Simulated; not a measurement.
# Nb2Rh2, PBE: a self-consistent calculation at fixed positions

Program: an electronic-structure code (development build), plane waves with its own PAW datasets. The cell is strained, with displaced atoms. It was generated, and needn't be a real material.

## Input

Lengths are in Å, energies in eV and positions fractional. Keys for the starting density, mixing and convergence are left out.

```yaml
crystal:
  lattice:
    - [4.502107, -0.006075, 0.00721]
    - [-0.003789, 2.792197, -0.010446]
    - [0.007686, -0.017855, 4.783082]
  atoms:
    - { symbol: Nb, position: [0.236826, 0.948208, 0.193384] }
    - { symbol: Nb, position: [0.710118, 0.019405, 0.80586] }
    - { symbol: Rh, position: [0.243939, 0.499901, 0.701491] }
    - { symbol: Rh, position: [0.716155, 0.453065, 0.30594] }
kpoints:
  mp_grid: { grid: [4, 6, 4], shift: [0.5, 0.0, 0.0] }
magnetization:
  spin_polarized: false
scf:
  occupations: { method: fermi_dirac }
  lower_state_search: "off"
hamiltonian:
  pseudopotentials: { kind: paw }
  xc: pbe
basis:
  ecutwfc: 420
```

## Result

- Free energy: -21911.6062 eV per cell, -5477.9016 eV per atom (its zero depends on the PAW datasets)
- Energy extrapolated to zero smearing: -21911.5423 eV per cell
- Valence electrons: 60
- k-points at the start of the run: 48
- Spin: not polarised

Electrons near each atom are the smooth valence density's integral over a sphere (radii in Å: Nb 1.40, Rh 1.40). The spheres may overlap, only waves up to 11 Å⁻¹ are summed, and the values aren't ionic charges.

| Atom | Electrons |
|---|---|
| Nb 1 | 11.63 |
| Nb 2 | 11.66 |
| Rh 3 | 16.63 |
| Rh 4 | 16.61 |

Long-wave Fourier components of the smooth valence density, as its integral over the cell times exp(-iG·r), in electrons:

| h k l | d, Å | Re | Im |
|---|---|---|---|
| 0 0 1 | 4.783 | -2.18 | 0.22 |
| 1 0 0 | 4.502 | -3.97 | -0.56 |
| 1 0 1 | 3.284 | 8.00 | -0.17 |
| 1 0 -1 | 3.273 | -7.45 | -0.90 |
| 0 1 0 | 2.792 | -7.63 | -1.71 |
| 0 1 -1 | 2.419 | 9.04 | 1.47 |
| 0 1 1 | 2.404 | 8.50 | 0.95 |
| 0 0 2 | 2.392 | -21.2 | 0.59 |
| 1 -1 0 | 2.376 | -4.04 | -0.17 |
| 1 1 0 | 2.370 | 5.11 | 1.43 |
| 2 0 0 | 2.251 | -23.5 | -6.78 |
| 1 -1 1 | 2.135 | -21.8 | 0.06 |
| 1 1 -1 | 2.127 | 19.5 | 5.70 |
| 1 -1 -1 | 2.121 | 20.4 | 0.42 |

This state isn't known to be the ground state.
